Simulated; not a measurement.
# Rh11ZnCa2As8, a composed functional: a self-consistent calculation at fixed positions

Program: an electronic-structure code (development build), plane waves with its own PAW datasets. The cell is a crystal's, with a point defect. It was generated, and needn't be a real material.

## Input

Lengths are in Å, energies in eV and positions fractional. Keys for the starting density, mixing and convergence are left out.

```yaml
crystal:
  lattice:
    - [7.01172, -0.084424, -0.022459]
    - [-3.590685, 6.312559, 3.825235]
    - [-0.023423, 0.142439, 7.391451]
  atoms:
    - { symbol: Rh, position: [0.543524, 0.474517, 0.248635] }
    - { symbol: Rh, position: [0.531545, 0.450017, 0.773631] }
    - { symbol: Rh, position: [0.9177, 0.460362, 0.252552] }
    - { symbol: Rh, position: [0.928159, 0.461368, 0.777317] }
    - { symbol: Zn, position: [0.534407, 0.074305, 0.458055] }
    - { symbol: Rh, position: [0.535797, 0.074513, 0.968137] }
    - { symbol: Ca, position: [0.99668, 0.991955, 0.002721] }
    - { symbol: Ca, position: [0.998052, 0.991429, 0.503041] }
    - { symbol: As, position: [0.822448, 0.192495, 0.143008] }
    - { symbol: As, position: [0.80422, 0.184548, 0.651348] }
    - { symbol: As, position: [0.375686, 0.198564, 0.151196] }
    - { symbol: As, position: [0.376397, 0.192536, 0.655396] }
    - { symbol: As, position: [0.815078, 0.621472, 0.442433] }
    - { symbol: As, position: [0.810095, 0.621672, 0.942907] }
    - { symbol: As, position: [0.337877, 0.671753, 0.170308] }
    - { symbol: As, position: [0.321775, 0.662813, 0.674269] }
    - { symbol: Rh, position: [0.191974, 0.812371, 0.333336] }
    - { symbol: Rh, position: [0.206807, 0.82155, 0.832954] }
    - { symbol: Rh, position: [0.597975, 0.804546, 0.347689] }
    - { symbol: Rh, position: [0.602246, 0.811595, 0.838657] }
    - { symbol: Rh, position: [0.207062, 0.391393, 0.039793] }
    - { symbol: Rh, position: [0.189069, 0.382785, 0.573142] }
kpoints:
  mp_grid: { grid: [3, 3, 3], shift: [0.0, 0.0, 0.5] }
magnetization:
  spin_polarized: false
scf:
  occupations: { method: fermi_dirac }
  lower_state_search: "off"
hamiltonian:
  pseudopotentials: { kind: paw }
  xc: { exchange: r2scan, correlation: pbe }
basis:
  ecutwfc: 500
```

## Result

- Free energy: -116455.5515 eV per cell, -5293.4342 eV per atom (its zero depends on the PAW datasets)
- Energy extrapolated to zero smearing: -116455.4119 eV per cell
- Valence electrons: 339
- k-points at the start of the run: 14
- Spin: not polarised

Electrons near each atom are the smooth valence density's integral over a sphere (radii in Å: Rh 1.40, Zn 1.40, Ca 1.40, As 1.40). The spheres may overlap, only waves up to 11 Å⁻¹ are summed, and the values aren't ionic charges.

| Atom | Electrons |
|---|---|
| Rh 1 | 16.62 |
| Rh 2 | 16.64 |
| Rh 3 | 16.57 |
| Rh 4 | 16.68 |
| Zn 5 | 11.61 |
| Rh 6 | 16.63 |
| Ca 7 | 8.65 |
| Ca 8 | 8.63 |
| As 9 | 14.79 |
| As 10 | 14.69 |
| As 11 | 14.86 |
| As 12 | 14.72 |
| As 13 | 14.67 |
| As 14 | 14.81 |
| As 15 | 14.68 |
| As 16 | 14.82 |
| Rh 17 | 16.67 |
| Rh 18 | 16.68 |
| Rh 19 | 16.61 |
| Rh 20 | 16.68 |
| Rh 21 | 16.80 |
| Rh 22 | 16.62 |

Long-wave Fourier components of the smooth valence density, as its integral over the cell times exp(-iG·r), in electrons:

| h k l | d, Å | Re | Im |
|---|---|---|---|
| 0 1 1 | 6.454 | 3.19 | -4.18 |
| 0 0 1 | 6.241 | 10.6 | 4.06 |
| 0 1 0 | 6.194 | -31.9 | 2.58 |
| 1 -1 0 | 6.164 | -25.8 | 1.50 |
| 1 0 0 | 6.040 | -27.6 | -5.20 |
| 1 -1 -1 | 5.099 | 0.21 | 0.87 |
| 1 0 1 | 5.071 | -1.09 | 0.61 |
| 1 -2 -1 | 4.024 | -4.29 | -0.49 |
| 1 1 1 | 3.941 | -7.06 | -2.65 |
| 1 -1 1 | 3.906 | -4.71 | -2.41 |
| 1 0 -1 | 3.855 | -8.28 | 0.61 |
| 0 1 2 | 3.694 | -35.3 | -2.58 |
| 0 2 1 | 3.665 | 0.83 | 1.90 |
| 1 -2 0 | 3.595 | -13.6 | 4.99 |

This state isn't known to be the ground state.
